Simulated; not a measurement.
# Pt6Eu2P2, PBE: a self-consistent calculation at fixed positions

Program: an electronic-structure code (development build), plane waves with its own PAW datasets. The cell is disordered. It was generated, and needn't be a real material.

## Input

Lengths are in Å, energies in eV and positions fractional. Keys for the starting density, mixing and convergence are left out.

```yaml
crystal:
  lattice:
    - [6.377048, 0.390832, 0.235127]
    - [-1.173389, 5.416489, -0.543993]
    - [0.072345, 0.769298, 5.758002]
  atoms:
    - { symbol: Pt, position: [0.085952, 0.491848, 0.24955] }
    - { symbol: Pt, position: [0.697853, 0.653075, 0.158934] }
    - { symbol: Pt, position: [0.889578, 0.158315, 0.973338] }
    - { symbol: Pt, position: [0.419779, 0.273697, 0.302191] }
    - { symbol: Pt, position: [0.80378, 0.448998, 0.631693] }
    - { symbol: Pt, position: [0.149085, 0.660055, 0.817228] }
    - { symbol: Eu, position: [0.374967, 0.177809, 0.808019] }
    - { symbol: Eu, position: [0.994281, 0.973101, 0.446014] }
    - { symbol: P, position: [0.543522, 0.903337, 0.447318] }
    - { symbol: P, position: [0.537761, 0.68749, 0.787879] }
kpoints:
  mp_grid: { grid: [3, 4, 3], shift: [0.0, 0.0, 0.0] }
magnetization:
  spin_polarized: false
scf:
  occupations: { method: fermi_dirac, width: 0.0186 }
  lower_state_search: "off"
hamiltonian:
  pseudopotentials: { kind: paw }
  xc: pbe
basis:
  ecutwfc: 420
```

## Result

- Free energy: -94172.2868 eV per cell, -9417.2287 eV per atom (its zero depends on the PAW datasets)
- Energy extrapolated to zero smearing: -94172.2548 eV per cell
- Valence electrons: 152
- k-points at the start of the run: 19
- Spin: not polarised

Electrons near each atom are the smooth valence density's integral over a sphere (radii in Å: Pt 1.40, Eu 1.40, P 1.39). The spheres may overlap, only waves up to 11 Å⁻¹ are summed, and the values aren't ionic charges.

| Atom | Electrons |
|---|---|
| Pt 1 | 16.93 |
| Pt 2 | 16.92 |
| Pt 3 | 16.81 |
| Pt 4 | 17.01 |
| Pt 5 | 16.97 |
| Pt 6 | 16.94 |
| Eu 7 | 14.80 |
| Eu 8 | 14.79 |
| P 9 | 4.60 |
| P 10 | 4.75 |

Long-wave Fourier components of the smooth valence density, as its integral over the cell times exp(-iG·r), in electrons:

| h k l | d, Å | Re | Im |
|---|---|---|---|
| 1 0 0 | 6.304 | 18.2 | 3.80 |
| 0 0 1 | 5.796 | 3.70 | -4.24 |
| 0 1 0 | 5.498 | -19.4 | -12.8 |
| 1 -1 0 | 4.507 | 2.49 | -14.1 |
| 1 0 1 | 4.406 | 4.22 | 2.26 |
| 1 0 -1 | 4.140 | -4.83 | -1.46 |
| 0 1 1 | 4.068 | -2.95 | 6.28 |
| 0 1 -1 | 3.914 | -1.47 | -6.08 |
| 1 1 0 | 3.856 | -8.47 | 5.85 |
| 1 -1 1 | 3.580 | 4.08 | -6.26 |
| 1 -1 -1 | 3.536 | -13.2 | 38.6 |
| 1 1 1 | 3.311 | 6.02 | 13.9 |
| 2 0 0 | 3.152 | 5.52 | 9.05 |
| 1 1 -1 | 3.118 | -6.77 | -13.9 |

A later search on this cell and these settings reached a state 1.1 meV per atom lower, so the state above isn't the ground state.
